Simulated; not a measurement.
# Rh4As12, PBE: a self-consistent calculation at fixed positions

Program: an electronic-structure code (development build), plane waves with its own PAW datasets. The cell is strained, with displaced atoms. It was generated, and needn't be a real material.

## Input

Lengths are in Å, energies in eV and positions fractional. Keys for the starting density, mixing and convergence are left out.

```yaml
crystal:
  lattice:
    - [-4.279308, 4.251895, 4.194881]
    - [4.381545, -4.201414, 4.246638]
    - [4.157223, 4.079329, -4.1444]
  atoms:
    - { symbol: Rh, position: [0.499383, 0.502653, 0.501581] }
    - { symbol: Rh, position: [0.017614, 0.024499, 0.550448] }
    - { symbol: Rh, position: [0.493861, 0.995649, 0.972087] }
    - { symbol: Rh, position: [0.980994, 0.497359, 0.022394] }
    - { symbol: As, position: [0.45805, 0.166235, 0.373341] }
    - { symbol: As, position: [0.821867, 0.142455, 0.639774] }
    - { symbol: As, position: [0.522472, 0.872812, 0.658315] }
    - { symbol: As, position: [0.216036, 0.84612, 0.381133] }
    - { symbol: As, position: [0.332825, 0.496811, 0.152803] }
    - { symbol: As, position: [0.65821, 0.796502, 0.156805] }
    - { symbol: As, position: [0.628123, 0.503238, 0.820994] }
    - { symbol: As, position: [0.34956, 0.200719, 0.873448] }
    - { symbol: As, position: [0.164156, 0.348226, 0.494849] }
    - { symbol: As, position: [0.13722, 0.633435, 0.801248] }
    - { symbol: As, position: [0.824729, 0.625054, 0.499471] }
    - { symbol: As, position: [0.872022, 0.361501, 0.214902] }
kpoints:
  mp_grid: { grid: [3, 3, 3], shift: [0.5, 0.5, 0.5] }
magnetization:
  spin_polarized: false
scf:
  occupations: { method: fermi_dirac }
  lower_state_search: "off"
hamiltonian:
  pseudopotentials: { kind: paw }
  xc: pbe
basis:
  ecutwfc: 420
```

## Result

- Free energy: -83886.4021 eV per cell, -5242.9001 eV per atom (its zero depends on the PAW datasets)
- Energy extrapolated to zero smearing: -83886.3578 eV per cell
- Valence electrons: 248
- k-points at the start of the run: 14
- Spin: not polarised

Electrons near each atom are the smooth valence density's integral over a sphere (radii in Å: Rh 1.40, As 1.40). The spheres may overlap, only waves up to 11 Å⁻¹ are summed, and the values aren't ionic charges.

| Atom | Electrons |
|---|---|
| Rh 1 | 17.26 |
| Rh 2 | 16.87 |
| Rh 3 | 16.57 |
| Rh 4 | 16.76 |
| As 5 | 14.22 |
| As 6 | 14.48 |
| As 7 | 14.44 |
| As 8 | 14.27 |
| As 9 | 14.26 |
| As 10 | 14.03 |
| As 11 | 14.44 |
| As 12 | 14.44 |
| As 13 | 14.31 |
| As 14 | 14.09 |
| As 15 | 14.29 |
| As 16 | 14.48 |

Long-wave Fourier components of the smooth valence density, as the integral over the cell of the density times exp(-iG·r), in electrons:

| h k l | d, Å | Re | Im |
|---|---|---|---|
| 0 1 0 | 6.075 | -21.7 | -4.93 |
| 1 -1 0 | 6.049 | -10.5 | 1.62 |
| 1 0 0 | 5.965 | -17.7 | -4.74 |
| 1 0 -1 | 5.929 | -10.4 | 3.66 |
| 0 1 -1 | 5.891 | -15.1 | -8.26 |
| 0 0 1 | 5.875 | -23.7 | 6.89 |
| 1 -1 -1 | 4.267 | -36.0 | -1.92 |
| 1 1 -1 | 4.220 | -35.9 | -0.58 |
| 1 -1 1 | 4.164 | -34.8 | 4.30 |
| 1 -2 0 | 3.519 | -12.1 | 9.67 |
| 2 -1 -1 | 3.477 | -12.1 | -13.9 |
| 0 2 -1 | 3.474 | -20.1 | -8.05 |
| 1 1 0 | 3.470 | -22.9 | -7.13 |
| 0 1 1 | 3.465 | -13.5 | 13.1 |

This state isn't known to be the ground state.
